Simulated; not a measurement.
# Cu2Sc2O4, RPBE: a self-consistent calculation at fixed positions

Program: an electronic-structure code (development build), plane waves with its own PAW datasets. The cell is strained, with displaced atoms. It was generated, and needn't be a real material.

## Input

Lengths are in Å, energies in eV and positions fractional. Keys for the starting density, mixing and convergence are left out.

```yaml
crystal:
  lattice:
    - [1.614305, 2.775863, 0.01713]
    - [-1.512884, 2.717308, -0.043904]
    - [0.216301, -0.054782, 11.252628]
  atoms:
    - { symbol: Cu, position: [0.360388, 0.313912, 0.238879] }
    - { symbol: Cu, position: [0.67382, 0.65813, 0.743542] }
    - { symbol: Sc, position: [0.062108, 0.970302, 0.007713] }
    - { symbol: Sc, position: [0.963948, 0.013552, 0.494149] }
    - { symbol: O, position: [0.324191, 0.308103, 0.09914] }
    - { symbol: O, position: [0.655397, 0.688197, 0.588161] }
    - { symbol: O, position: [0.326822, 0.317911, 0.422303] }
    - { symbol: O, position: [0.610337, 0.728597, 0.90998] }
kpoints:
  mp_grid: { grid: [6, 7, 2], shift: [0.5, 0.5, 0.0] }
magnetization:
  spin_polarized: true
  magnetic_field: 5.93
scf:
  occupations: { method: fermi_dirac }
hamiltonian:
  pseudopotentials: { kind: paw }
  xc: rpbe
basis:
  ecutwfc: 420
```

## Result

- Free energy: -19824.3105 eV per cell, -2478.0388 eV per atom (its zero depends on the PAW datasets)
- Energy extrapolated to zero smearing: -19824.3104 eV per cell
- Valence electrons: 84
- k-points at the start of the run: 42
- Spin: collinear, with every site's spin moment under 0.01 μB

Electrons near each atom are the smooth valence density's integral over a sphere (radii in Å: Cu 1.40, Sc 1.40, O 0.95). The spheres may overlap, only waves up to 11 Å⁻¹ are summed, and the values aren't ionic charges.

| Atom | Electrons |
|---|---|
| Cu 1 | 19.59 |
| Cu 2 | 19.13 |
| Sc 3 | 10.46 |
| Sc 4 | 10.48 |
| O 5 | 6.02 |
| O 6 | 5.84 |
| O 7 | 5.83 |
| O 8 | 5.79 |

Long-wave Fourier components of the smooth valence density, as its integral over the cell times exp(-iG·r), in electrons:

| h k l | d, Å | Re | Im |
|---|---|---|---|
| 0 0 1 | 11.246 | 0.05 | -0.76 |
| 0 0 2 | 5.623 | -6.78 | -4.66 |
| 0 0 3 | 3.749 | -3.62 | -1.92 |
| 0 0 4 | 2.811 | 29.1 | 7.22 |
| 1 0 0 | 2.760 | -13.8 | -0.62 |
| 1 1 0 | 2.745 | -11.8 | -0.75 |
| 1 0 1 | 2.699 | -31.2 | -4.19 |
| 1 1 -1 | 2.673 | -31.2 | -0.55 |
| 0 1 0 | 2.672 | -6.88 | -0.25 |
| 1 0 -1 | 2.663 | 28.6 | -6.15 |
| 1 1 1 | 2.660 | 30.9 | -1.57 |
| 0 1 -1 | 2.623 | 33.0 | 2.62 |
| 0 1 1 | 2.578 | -30.6 | -1.47 |
| 1 0 2 | 2.506 | 20.2 | -2.08 |

This state isn't known to be the ground state.
